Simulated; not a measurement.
# La2GeO6, PBE: a self-consistent calculation at fixed positions

Program: an electronic-structure code (development build), plane waves with its own PAW datasets. The cell is a crystal's, with a point defect. It was generated, and needn't be a real material.

## Input

Lengths are in Å, energies in eV and positions fractional. Keys for the starting density, mixing and convergence are left out.

```yaml
crystal:
  lattice:
    - [2.787471, 1.552181, 4.44654]
    - [-2.859811, 1.436465, 4.532859]
    - [-0.136383, -3.176475, 4.556971]
  atoms:
    - { symbol: La, position: [0.780808, 0.708395, 0.78477] }
    - { symbol: Ge, position: [0.492675, 0.515224, 0.505321] }
    - { symbol: O, position: [0.661546, 0.273254, 0.771069] }
    - { symbol: O, position: [0.823137, 0.680405, 0.252842] }
    - { symbol: O, position: [0.231317, 0.807854, 0.677777] }
    - { symbol: O, position: [0.207349, 0.342856, 0.708183] }
    - { symbol: O, position: [0.755987, 0.191986, 0.340749] }
    - { symbol: O, position: [0.366097, 0.729269, 0.178745] }
    - { symbol: La, position: [0.216125, 0.260251, 0.282627] }
kpoints:
  mp_grid: { grid: [4, 4, 4], shift: [0.0, 0.5, 0.0] }
magnetization:
  spin_polarized: false
scf:
  occupations: { method: cold, width: 0.0516 }
hamiltonian:
  pseudopotentials: { kind: paw }
  xc: pbe
total_charge: 2
basis:
  ecutwfc: 420
```

## Result

- Free energy: -20220.5567 eV per cell, -2246.7285 eV per atom (its zero depends on the PAW datasets)
- Energy extrapolated to zero smearing: -20220.5580 eV per cell
- Valence electrons: 70
- k-points at the start of the run: 32
- Spin: not polarised

Electrons near each atom are the smooth valence density's integral over a sphere (radii in Å: La 1.40, Ge 1.40, O 0.95). The spheres may overlap, only waves up to 11 Å⁻¹ are summed, and the values aren't ionic charges.

| Atom | Electrons |
|---|---|
| La 1 | 8.12 |
| Ge 2 | 15.08 |
| O 3 | 5.57 |
| O 4 | 5.47 |
| O 5 | 5.54 |
| O 6 | 5.58 |
| O 7 | 5.42 |
| O 8 | 5.53 |
| La 9 | 8.07 |

Long-wave Fourier components of the smooth valence density, as its integral over the cell times exp(-iG·r), in electrons:

| h k l | d, Å | Re | Im |
|---|---|---|---|
| 1 0 0 | 4.564 | -10.3 | -0.33 |
| 1 1 1 | 4.509 | -16.5 | 0.90 |
| 0 1 0 | 4.491 | -16.1 | 1.30 |
| 0 0 1 | 4.449 | -14.7 | 1.00 |
| 0 1 1 | 4.057 | 7.77 | 2.40 |
| 1 0 1 | 3.863 | 7.62 | 1.83 |
| 1 1 0 | 3.793 | 8.14 | -0.54 |
| 1 -1 0 | 2.821 | 7.67 | 0.75 |
| 1 1 2 | 2.775 | 9.69 | -3.98 |
| 1 0 -1 | 2.773 | 5.12 | 2.04 |
| 1 2 1 | 2.768 | 8.82 | -0.18 |
| 2 1 1 | 2.736 | 10.4 | 0.44 |
| 0 1 -1 | 2.678 | 5.99 | 4.28 |
| 1 -1 -1 | 2.437 | -11.0 | -0.79 |

This state isn't known to be the ground state.
